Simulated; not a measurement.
# C4La2Si4, HSE06: a self-consistent calculation at fixed positions

Program: an electronic-structure code (development build), plane waves with its own PAW datasets. The cell is a known structure type with other elements put in, at an estimated volume. It was generated, and needn't be a real material.

## Input

Lengths are in Å, energies in eV and positions fractional. Keys for the starting density, mixing and convergence are left out.

```yaml
crystal:
  lattice:
    - [4.215825, 0.0, 0.0]
    - [0.0, 4.215825, 0.0]
    - [0.0, 0.0, 8.740627]
  atoms:
    - { symbol: C, position: [0.173, 0.5, 0.25] }
    - { symbol: C, position: [0.5, 0.827, 0.75] }
    - { symbol: C, position: [0.827, 0.5, 0.25] }
    - { symbol: C, position: [0.5, 0.173, 0.75] }
    - { symbol: La, position: [0.0, 0.0, 0.0] }
    - { symbol: La, position: [0.0, 0.0, 0.5] }
    - { symbol: Si, position: [0.5, 0.226, 0.25] }
    - { symbol: Si, position: [0.226, 0.5, 0.75] }
    - { symbol: Si, position: [0.5, 0.774, 0.25] }
    - { symbol: Si, position: [0.774, 0.5, 0.75] }
kpoints:
  mp_grid: { grid: [3, 3, 1], shift: [0, 0, 0] }
magnetization:
  spin_polarized: false
scf:
  occupations: { method: fermi_dirac }
hamiltonian:
  pseudopotentials: { kind: paw }
  xc: hse06
basis:
  ecutwfc: 420
```

## Result

The hybrid ran on the mesh above. Its free energy and density were then corrected to a 4×4×2 mesh, by adding the change that a PBE run showed between the two meshes.

- Free energy: -16053.4564 eV per cell, -1605.3456 eV per atom (its zero depends on the PAW datasets)
- Valence electrons: 54
- k-points at the start of the run: 3
- Spin: not polarised

Electrons near each atom are the smooth valence density's integral over a sphere (radii in Å: C 1.06, La 1.40, Si 1.40). The spheres may overlap, only waves up to 11 Å⁻¹ are summed, and the values aren't ionic charges.

| Atom | Electrons |
|---|---|
| C 1 | 4.31 |
| C 2 | 4.31 |
| C 3 | 4.31 |
| C 4 | 4.31 |
| La 5 | 8.17 |
| La 6 | 8.17 |
| Si 7 | 4.87 |
| Si 8 | 4.87 |
| Si 9 | 4.87 |
| Si 10 | 4.87 |

Long-wave Fourier components of the smooth valence density, as its integral over the cell times exp(-iG·r), in electrons:

| h k l | d, Å | Re | Im |
|---|---|---|---|
| 0 0 2 | 4.370 | -8.54 | 0.00 |
| 0 1 0 | 4.216 | 5.64 | 0.00 |
| 1 0 0 | 4.216 | 5.64 | 0.00 |
| 0 1 1 | 3.797 | 0.00 | 4.04 |
| 0 1 -1 | 3.797 | 0.00 | -4.04 |
| 1 0 1 | 3.797 | 0.00 | -4.04 |
| 1 0 -1 | 3.797 | 0.00 | 4.04 |
| 0 1 2 | 3.034 | 12.4 | 0.00 |
| 0 1 -2 | 3.034 | 12.4 | 0.00 |
| 1 0 2 | 3.034 | 12.4 | 0.00 |
| 1 0 -2 | 3.034 | 12.4 | 0.00 |
| 1 1 0 | 2.981 | 2.63 | 0.00 |
| 1 -1 0 | 2.981 | 2.63 | 0.00 |
| 1 1 2 | 2.463 | 9.11 | 0.00 |

This state isn't known to be the ground state.
